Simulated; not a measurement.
# LaO6Ba2Ru, PBE: a self-consistent calculation at fixed positions

Program: an electronic-structure code (development build), plane waves with its own PAW datasets. The cell matches entry 1534851 of the Crystallography Open Database, at 1.024 times its volume per atom.

## Input

Lengths are in Å, energies in eV and positions fractional. Keys for the starting density, mixing and convergence are left out.

```yaml
crystal:
  lattice:
    - [3.012681, 3.064079, 4.302604]
    - [3.015876, -3.043072, 4.302604]
    - [6.07812, 0.0, 0.0]
  atoms:
    - { symbol: La, position: [0.5, 0.5, 0.0] }
    - { symbol: O, position: [0.207, 0.749, 0.296] }
    - { symbol: O, position: [0.793, 0.251, 0.704] }
    - { symbol: O, position: [0.803, 0.247, 0.236] }
    - { symbol: O, position: [0.197, 0.753, 0.764] }
    - { symbol: Ba, position: [0.752, 0.74, 0.258] }
    - { symbol: Ba, position: [0.248, 0.26, 0.742] }
    - { symbol: Ru, position: [0.0, 0.0, 0.5] }
    - { symbol: O, position: [0.262, 0.188, 0.278] }
    - { symbol: O, position: [0.738, 0.812, 0.722] }
kpoints:
  mp_grid: { grid: [4, 4, 4], shift: [0.5, 0.0, 0.0] }
magnetization:
  spin_polarized: false
scf:
  occupations: { method: fermi_dirac }
  lower_state_search: "off"
hamiltonian:
  pseudopotentials: { kind: paw }
  xc: pbe
basis:
  ecutwfc: 420
```

## Result

- Free energy: -27441.0694 eV per cell, -2744.1069 eV per atom (its zero depends on the PAW datasets)
- Energy extrapolated to zero smearing: -27440.9365 eV per cell
- Valence electrons: 83
- k-points at the start of the run: 32
- Spin: not polarised

Electrons near each atom are the smooth valence density's integral over a sphere (radii in Å: La 1.40, O 0.95, Ba 1.40, Ru 1.40). The spheres may overlap, only waves up to 11 Å⁻¹ are summed, and the values aren't ionic charges.

| Atom | Electrons |
|---|---|
| La 1 | 8.44 |
| O 2 | 5.65 |
| O 3 | 5.65 |
| O 4 | 5.64 |
| O 5 | 5.64 |
| Ba 6 | 7.34 |
| Ba 7 | 7.34 |
| Ru 8 | 15.76 |
| O 9 | 5.65 |
| O 10 | 5.65 |

Long-wave Fourier components of the smooth valence density, as the integral over the cell of the density times exp(-iG·r), in electrons:

| h k l | d, Å | Re | Im |
|---|---|---|---|
| 1 0 0 | 4.986 | 11.4 | 0.00 |
| 0 0 1 | 4.978 | -10.3 | 0.00 |
| 0 1 0 | 4.975 | 9.03 | 0.00 |
| 1 1 1 | 4.951 | -9.63 | 0.00 |
| 0 1 1 | 4.309 | -18.0 | 0.00 |
| 1 0 1 | 4.307 | -17.9 | 0.00 |
| 1 1 0 | 4.303 | 17.5 | 0.00 |
| 1 0 -1 | 3.054 | -12.3 | 0.00 |
| 1 -1 0 | 3.054 | 11.5 | 0.00 |
| 0 1 -1 | 3.047 | -12.6 | 0.00 |
| 2 1 1 | 3.040 | -12.7 | 0.00 |
| 1 1 2 | 3.039 | 12.0 | 0.00 |
| 1 2 1 | 3.036 | -12.6 | 0.00 |
| 1 -1 -1 | 2.605 | -1.78 | 0.00 |

This state isn't known to be the ground state.
